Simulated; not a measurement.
# Bi2Ba2S8B2, PBE: a self-consistent calculation at fixed positions

Program: an electronic-structure code (development build), plane waves with its own PAW datasets. The cell is a slab in vacuum. It was generated, and needn't be a real material.

## Input

Lengths are in Å, energies in eV and positions fractional. Keys for the starting density, mixing and convergence are left out.

```yaml
crystal:
  lattice:
    - [6.491155, 0.0, 0.0]
    - [-3.138242, 7.612276, 0.0]
    - [0.0, 0.0, 16.064003]
  atoms:
    - { symbol: Bi, position: [0.47412, 0.948146, 0.129437] }
    - { symbol: Bi, position: [0.622682, 0.236269, 0.354528] }
    - { symbol: Ba, position: [0.912157, 0.760159, 0.341575] }
    - { symbol: Ba, position: [0.216682, 0.428538, 0.146064] }
    - { symbol: S, position: [0.418395, 0.778549, 0.25711] }
    - { symbol: S, position: [0.740704, 0.389368, 0.212518] }
    - { symbol: S, position: [0.004023, 0.008941, 0.154978] }
    - { symbol: S, position: [0.120751, 0.1962, 0.310234] }
    - { symbol: S, position: [0.603024, 0.710378, 0.036798] }
    - { symbol: S, position: [0.006349, 0.44591, 0.444388] }
    - { symbol: S, position: [0.473852, 0.413193, 0.452671] }
    - { symbol: S, position: [0.104418, 0.721873, 0.031451] }
    - { symbol: B, position: [0.936232, 0.830322, 0.060129] }
    - { symbol: B, position: [0.236596, 0.35622, 0.40358] }
kpoints:
  mp_grid: { grid: [3, 3, 1], shift: [0.5, 0.5, 0.0] }
magnetization:
  spin_polarized: false
scf:
  occupations: { method: fermi_dirac, width: 0.0313 }
  lower_state_search: "off"
hamiltonian:
  pseudopotentials: { kind: paw }
  xc: pbe
basis:
  ecutwfc: 420
```

## Result

- Free energy: -44230.4981 eV per cell, -3159.3213 eV per atom (its zero depends on the PAW datasets)
- Energy extrapolated to zero smearing: -44230.4981 eV per cell
- Valence electrons: 104
- k-points at the start of the run: 5
- Spin: not polarised

Electrons near each atom are the smooth valence density's integral over a sphere (radii in Å: Bi 1.40, Ba 1.40, S 1.32, B 1.15). The spheres may overlap, only waves up to 11 Å⁻¹ are summed, and the values aren't ionic charges.

| Atom | Electrons |
|---|---|
| Bi 1 | 12.66 |
| Bi 2 | 12.69 |
| Ba 3 | 7.27 |
| Ba 4 | 7.32 |
| S 5 | 5.30 |
| S 6 | 5.21 |
| S 7 | 5.27 |
| S 8 | 5.35 |
| S 9 | 5.25 |
| S 10 | 5.27 |
| S 11 | 5.67 |
| S 12 | 5.51 |
| B 13 | 2.95 |
| B 14 | 3.25 |

Long-wave Fourier components of the smooth valence density, as the integral over the cell of the density times exp(-iG·r), in electrons:

| h k l | d, Å | Re | Im |
|---|---|---|---|
| 0 0 1 | 16.064 | 4.71 | -68.3 |
| 0 0 2 | 8.032 | -4.87 | -1.58 |
| 0 1 0 | 7.612 | -1.51 | -1.76 |
| 0 1 1 | 6.879 | 7.86 | 19.5 |
| 0 1 -1 | 6.879 | 19.6 | 26.8 |
| 1 0 0 | 6.001 | -7.01 | -0.18 |
| 1 -1 0 | 5.940 | -8.69 | -2.65 |
| 1 0 1 | 5.622 | -1.15 | -0.80 |
| 1 0 -1 | 5.622 | -2.76 | -11.9 |
| 1 -1 1 | 5.572 | -4.10 | 16.0 |
| 1 -1 -1 | 5.572 | -1.00 | 0.99 |
| 0 1 2 | 5.525 | 8.31 | -3.66 |
| 0 1 -2 | 5.525 | -25.0 | 20.3 |
| 0 0 3 | 5.355 | 3.11 | -23.6 |

This state isn't known to be the ground state.
